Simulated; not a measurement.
# Ir4Sb4S4, PBE with spin-orbit coupling: a self-consistent calculation at fixed positions

Program: an electronic-structure code (development build), plane waves with its own PAW datasets. The cell is strained, with displaced atoms. It was generated, and needn't be a real material.

## Input

Lengths are in Å, energies in eV and positions fractional. Keys for the starting density, mixing and convergence are left out.

```yaml
crystal:
  lattice:
    - [6.195149, -0.062193, 0.013722]
    - [-0.062193, 5.984734, -0.021393]
    - [0.013722, -0.021393, 5.981256]
  atoms:
    - { symbol: Ir, position: [0.988817, 0.234133, 0.059419] }
    - { symbol: Ir, position: [0.014857, 0.794747, 0.496616] }
    - { symbol: Ir, position: [0.491703, 0.274958, 0.509096] }
    - { symbol: Ir, position: [0.512343, 0.755495, 0.993879] }
    - { symbol: Sb, position: [0.373026, 0.615281, 0.385004] }
    - { symbol: Sb, position: [0.602339, 0.429708, 0.850884] }
    - { symbol: Sb, position: [0.131219, 0.61992, 0.875794] }
    - { symbol: Sb, position: [0.881478, 0.363935, 0.375136] }
    - { symbol: S, position: [0.645805, 0.866438, 0.629756] }
    - { symbol: S, position: [0.39761, 0.113147, 0.100014] }
    - { symbol: S, position: [0.891675, 0.848722, 0.158232] }
    - { symbol: S, position: [0.10901, 0.150345, 0.618168] }
kpoints:
  mp_grid: { grid: [3, 3, 3], shift: [0.0, 0.0, 0.0] }
magnetization:
  noncollinear: true
  spin_orbit: true
scf:
  occupations: { method: cold, width: 0.2462 }
hamiltonian:
  pseudopotentials: { kind: paw_fr }
  xc: pbe
basis:
  ecutwfc: 420
```

## Result

- Free energy: -77423.1193 eV per cell, -6451.9266 eV per atom (its zero depends on the PAW datasets)
- Energy extrapolated to zero smearing: -77423.1193 eV per cell
- Valence electrons: 152
- k-points at the start of the run: 14
- Spin: spinor wavefunctions, with every site's spin moment under 0.01 μB

Electrons near each atom are the smooth valence density's integral over a sphere (radii in Å: Ir 1.40, Sb 1.40, S 1.32). The spheres may overlap, only waves up to 11 Å⁻¹ are summed, and the values aren't ionic charges.

| Atom | Electrons |
|---|---|
| Ir 1 | 16.30 |
| Ir 2 | 16.36 |
| Ir 3 | 16.36 |
| Ir 4 | 16.51 |
| Sb 5 | 13.49 |
| Sb 6 | 13.74 |
| Sb 7 | 13.27 |
| Sb 8 | 13.80 |
| S 9 | 5.41 |
| S 10 | 5.36 |
| S 11 | 5.61 |
| S 12 | 5.52 |

Long-wave Fourier components of the smooth valence density, as its integral over the cell times exp(-iG·r), in electrons:

| h k l | d, Å | Re | Im |
|---|---|---|---|
| 1 0 0 | 6.194 | -0.45 | -1.27 |
| 0 1 0 | 5.984 | -22.5 | 2.16 |
| 0 0 1 | 5.981 | -3.25 | -2.63 |
| 1 -1 0 | 4.348 | -3.04 | 3.78 |
| 1 0 1 | 4.312 | -1.38 | -7.54 |
| 1 0 -1 | 4.293 | -3.06 | 10.8 |
| 1 1 0 | 4.260 | 21.0 | -1.62 |
| 0 1 -1 | 4.245 | 5.54 | 8.17 |
| 0 1 1 | 4.215 | -5.67 | 0.26 |
| 1 -1 1 | 3.531 | 9.66 | 29.5 |
| 1 -1 -1 | 3.503 | -15.6 | 21.8 |
| 1 1 -1 | 3.473 | 4.24 | -26.9 |
| 1 1 1 | 3.467 | -18.2 | -27.0 |
| 2 0 0 | 3.097 | 44.2 | -0.68 |

This state isn't known to be the ground state.
